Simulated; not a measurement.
# Sc2Si2Au2, a composed functional: a self-consistent calculation at fixed positions

Program: an electronic-structure code (development build), plane waves with its own PAW datasets. The cell is a known structure type with other elements put in, then strained and with its atoms displaced. It was generated, and needn't be a real material.

## Input

Lengths are in Å, energies in eV and positions fractional. Keys for the starting density, mixing and convergence are left out.

```yaml
crystal:
  lattice:
    - [2.12133, 3.561587, 0.017526]
    - [-2.100732, 3.549695, -0.006492]
    - [0.040252, 0.010676, 6.866146]
  atoms:
    - { symbol: Sc, position: [0.996864, 0.017243, 0.98549] }
    - { symbol: Sc, position: [0.995916, 0.00496, 0.497294] }
    - { symbol: Si, position: [0.313856, 0.337186, 0.299901] }
    - { symbol: Si, position: [0.325301, 0.347039, 0.707077] }
    - { symbol: Au, position: [0.661903, 0.669027, 0.217482] }
    - { symbol: Au, position: [0.653542, 0.693104, 0.785136] }
kpoints:
  mp_grid: { grid: [5, 5, 3], shift: [0.5, 0.5, 0.5] }
magnetization:
  spin_polarized: false
scf:
  occupations: { method: fermi_dirac, width: 0.0275 }
  lower_state_search: "off"
hamiltonian:
  pseudopotentials: { kind: paw }
  xc:
    exchange: { pbe: { weight: 1.0, kappa: 0.701, mu: 0.2468 } }
    correlation: pbesol
basis:
  ecutwfc: 420
```

## Result

- Free energy: -31984.0763 eV per cell, -5330.6794 eV per atom (its zero depends on the PAW datasets)
- Energy extrapolated to zero smearing: -31984.0755 eV per cell
- Valence electrons: 68
- k-points at the start of the run: 38
- Spin: not polarised

Electrons near each atom are the smooth valence density's integral over a sphere (radii in Å: Sc 1.40, Si 1.40, Au 1.40). The spheres may overlap, only waves up to 11 Å⁻¹ are summed, and the values aren't ionic charges.

| Atom | Electrons |
|---|---|
| Sc 1 | 9.63 |
| Sc 2 | 9.68 |
| Si 3 | 3.65 |
| Si 4 | 3.67 |
| Au 5 | 18.17 |
| Au 6 | 18.22 |

Long-wave Fourier components of the smooth valence density, as the integral over the cell of the density times exp(-iG·r), in electrons:

| h k l | d, Å | Re | Im |
|---|---|---|---|
| 0 0 1 | 6.866 | 5.37 | 0.68 |
| 1 0 0 | 3.639 | -1.62 | 19.9 |
| 0 1 0 | 3.621 | 1.41 | 20.6 |
| 1 1 0 | 3.556 | -1.43 | -20.6 |
| 0 0 2 | 3.433 | -12.2 | 2.05 |
| 1 0 1 | 3.231 | -2.24 | 4.99 |
| 0 1 -1 | 3.214 | -1.13 | 2.79 |
| 1 0 -1 | 3.200 | -2.94 | 5.15 |
| 0 1 1 | 3.192 | -2.52 | 6.96 |
| 1 1 1 | 3.161 | -3.11 | -5.91 |
| 1 1 -1 | 3.153 | -1.67 | -5.18 |
| 1 0 2 | 2.512 | 20.5 | -12.9 |
| 0 1 -2 | 2.502 | 18.7 | -17.4 |
| 1 0 -2 | 2.483 | 20.4 | -14.3 |

This state isn't known to be the ground state.
